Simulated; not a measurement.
# Sn6Gd2, PBE with spin-orbit coupling: a self-consistent calculation at fixed positions

Program: an electronic-structure code (development build), plane waves with its own PAW datasets. The cell matches entry 1523859 of the Crystallography Open Database, at 1.042 times its volume per atom.

## Input

Lengths are in Å, energies in eV and positions fractional. Keys for the starting density, mixing and convergence are left out.

```yaml
crystal:
  lattice:
    - [9.46981885, 0.0, 0.0]
    - [0.0, 4.73490942, 0.0]
    - [0.0, 0.0, 4.73490942]
  atoms:
    - { symbol: Sn, position: [0.0, 0.5, 0.5] }
    - { symbol: Sn, position: [0.5, 0.5, 0.5] }
    - { symbol: Sn, position: [0.25, 0.0, 0.5] }
    - { symbol: Sn, position: [0.75, 0.0, 0.5] }
    - { symbol: Sn, position: [0.25, 0.5, 0.0] }
    - { symbol: Sn, position: [0.75, 0.5, 0.0] }
    - { symbol: Gd, position: [0.0, 0.0, 0.0], spin: 7, spin_axis: [0.0, 0.0, 1.0] }
    - { symbol: Gd, position: [0.5, 0.0, 0.0], spin: 7, spin_axis: [0.0, 0.0, 1.0] }
kpoints:
  mp_grid: { grid: [2, 4, 4], shift: [0.0, 0.5, 0.5] }
magnetization:
  noncollinear: true
  spin_orbit: true
scf:
  occupations: { method: gaussian, width: 0.241 }
hamiltonian:
  pseudopotentials: { kind: paw_fr }
  xc: pbe
basis:
  ecutwfc: 420
```

## Result

- Free energy: -54846.8779 eV per cell, -6855.8597 eV per atom (its zero depends on the PAW datasets)
- Energy extrapolated to zero smearing: -54846.8016 eV per cell
- Valence electrons: 120
- k-points at the start of the run: 8
- Spin: spinor wavefunctions
- Total spin moment of the cell: about (0.0, 0.0, 13.6) μB

Electrons near each atom are the smooth valence density's integral over a sphere (radii in Å: Sn 1.40, Gd 1.40). The spheres may overlap, only waves up to 11 Å⁻¹ are summed, and the values aren't ionic charges. The spin moments are the program's own, under a smooth weight round each atom that overlaps its neighbours', so an atom can show some of a neighbour's spin and they needn't add up to the total.

| Atom | Electrons | Spin moment (x, y, z), μB |
|---|---|---|
| Sn 1 | 12.22 | 0.00, 0.00, -0.01 |
| Sn 2 | 12.22 | 0.00, 0.00, -0.01 |
| Sn 3 | 12.22 | 0.00, 0.00, -0.01 |
| Sn 4 | 12.22 | 0.00, 0.00, -0.01 |
| Sn 5 | 12.22 | 0.00, 0.00, -0.01 |
| Sn 6 | 12.22 | 0.00, 0.00, -0.01 |
| Gd 7 | 15.72 | 0.00, 0.00, 6.50 |
| Gd 8 | 15.72 | 0.00, 0.00, 6.50 |

Long-wave Fourier components of the smooth valence density, as its integral over the cell times exp(-iG·r), in electrons:

| h k l | d, Å | Re | Im |
|---|---|---|---|
| 2 0 0 | 4.735 | 6.01 | 0.00 |
| 0 0 1 | 4.735 | 6.00 | 0.00 |
| 0 1 0 | 4.735 | 6.00 | 0.00 |
| 2 0 1 | 3.348 | 4.78 | 0.00 |
| 2 0 -1 | 3.348 | 4.78 | 0.00 |
| 2 1 0 | 3.348 | 4.77 | 0.00 |
| 2 -1 0 | 3.348 | 4.77 | 0.00 |
| 0 1 1 | 3.348 | 4.78 | 0.00 |
| 0 1 -1 | 3.348 | 4.78 | 0.00 |
| 2 1 1 | 2.734 | 63.9 | 0.00 |
| 2 1 -1 | 2.734 | 63.9 | 0.00 |
| 2 -1 1 | 2.734 | 63.9 | 0.00 |
| 2 -1 -1 | 2.734 | 63.9 | 0.00 |
| 4 0 0 | 2.368 | 54.8 | 0.00 |

A later search on this cell and these settings reached a state 2.9 meV per atom lower, so the state above isn't the ground state.
